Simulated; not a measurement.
# Na6Se8Sb2, PBEsol: a self-consistent calculation at fixed positions

Program: an electronic-structure code (development build), plane waves with its own PAW datasets. The cell is a known structure type with other elements put in, at an estimated volume. It was generated, and needn't be a real material.

## Input

Lengths are in Å, energies in eV and positions fractional. Keys for the starting density, mixing and convergence are left out.

```yaml
crystal:
  lattice:
    - [7.387482, 0.0, 0.0]
    - [0.0, 7.387482, 0.0]
    - [0.0, 0.0, 7.515636]
  atoms:
    - { symbol: Na, position: [0.0, 0.5, 0.0601] }
    - { symbol: Na, position: [0.5, 0.0, 0.9399] }
    - { symbol: Na, position: [0.5, 0.0, 0.4399] }
    - { symbol: Na, position: [0.0, 0.5, 0.5601] }
    - { symbol: Na, position: [0.0, 0.0, 0.5] }
    - { symbol: Na, position: [0.5, 0.5, 0.0] }
    - { symbol: Se, position: [0.2056, 0.1724, 0.1829] }
    - { symbol: Se, position: [0.1724, 0.7944, 0.8171] }
    - { symbol: Se, position: [0.7944, 0.8276, 0.1829] }
    - { symbol: Se, position: [0.8276, 0.2056, 0.8171] }
    - { symbol: Se, position: [0.7056, 0.3276, 0.3171] }
    - { symbol: Se, position: [0.6724, 0.7056, 0.6829] }
    - { symbol: Se, position: [0.2944, 0.6724, 0.3171] }
    - { symbol: Se, position: [0.3276, 0.2944, 0.6829] }
    - { symbol: Sb, position: [0.0, 0.0, 0.0] }
    - { symbol: Sb, position: [0.5, 0.5, 0.5] }
kpoints:
  mp_grid: { grid: [3, 3, 3], shift: [0.0, 0.0, 0.5] }
magnetization:
  spin_polarized: false
scf:
  occupations: { method: fermi_dirac }
  lower_state_search: "off"
hamiltonian:
  pseudopotentials: { kind: paw }
  xc: pbesol
basis:
  ecutwfc: 420
```

## Result

- Free energy: -65075.9316 eV per cell, -4067.2457 eV per atom (its zero depends on the PAW datasets)
- Energy extrapolated to zero smearing: -65075.9315 eV per cell
- Valence electrons: 212
- k-points at the start of the run: 6
- Spin: not polarised

Electrons near each atom are the smooth valence density's integral over a sphere (radii in Å: Na 1.40, Se 1.40, Sb 1.40). The spheres may overlap, only waves up to 11 Å⁻¹ are summed, and the values aren't ionic charges.

| Atom | Electrons |
|---|---|
| Na 1 | 8.22 |
| Na 2 | 8.22 |
| Na 3 | 8.22 |
| Na 4 | 8.22 |
| Na 5 | 8.20 |
| Na 6 | 8.20 |
| Se 7 | 15.05 |
| Se 8 | 15.05 |
| Se 9 | 15.05 |
| Se 10 | 15.05 |
| Se 11 | 15.05 |
| Se 12 | 15.05 |
| Se 13 | 15.05 |
| Se 14 | 15.05 |
| Sb 15 | 13.38 |
| Sb 16 | 13.38 |

Long-wave Fourier components of the smooth valence density, as the integral over the cell of the density times exp(-iG·r), in electrons:

| h k l | d, Å | Re | Im |
|---|---|---|---|
| 0 1 1 | 5.269 | 25.5 | 0.00 |
| 0 1 -1 | 5.269 | 25.5 | 0.00 |
| 1 0 1 | 5.269 | 25.5 | 0.00 |
| 1 0 -1 | 5.269 | 25.5 | 0.00 |
| 1 1 0 | 5.224 | 22.8 | 0.00 |
| 1 -1 0 | 5.224 | 22.8 | 0.00 |
| 0 0 2 | 3.758 | -9.95 | 0.00 |
| 0 2 0 | 3.694 | -5.92 | 0.00 |
| 2 0 0 | 3.694 | -5.92 | 0.00 |
| 0 1 2 | 3.349 | 0.00 | 12.3 |
| 0 1 -2 | 3.349 | 0.00 | -12.3 |
| 1 0 2 | 3.349 | 0.00 | -12.3 |
| 1 0 -2 | 3.349 | 0.00 | 12.3 |
| 0 2 1 | 3.315 | 0.00 | -12.3 |

This state isn't known to be the ground state.
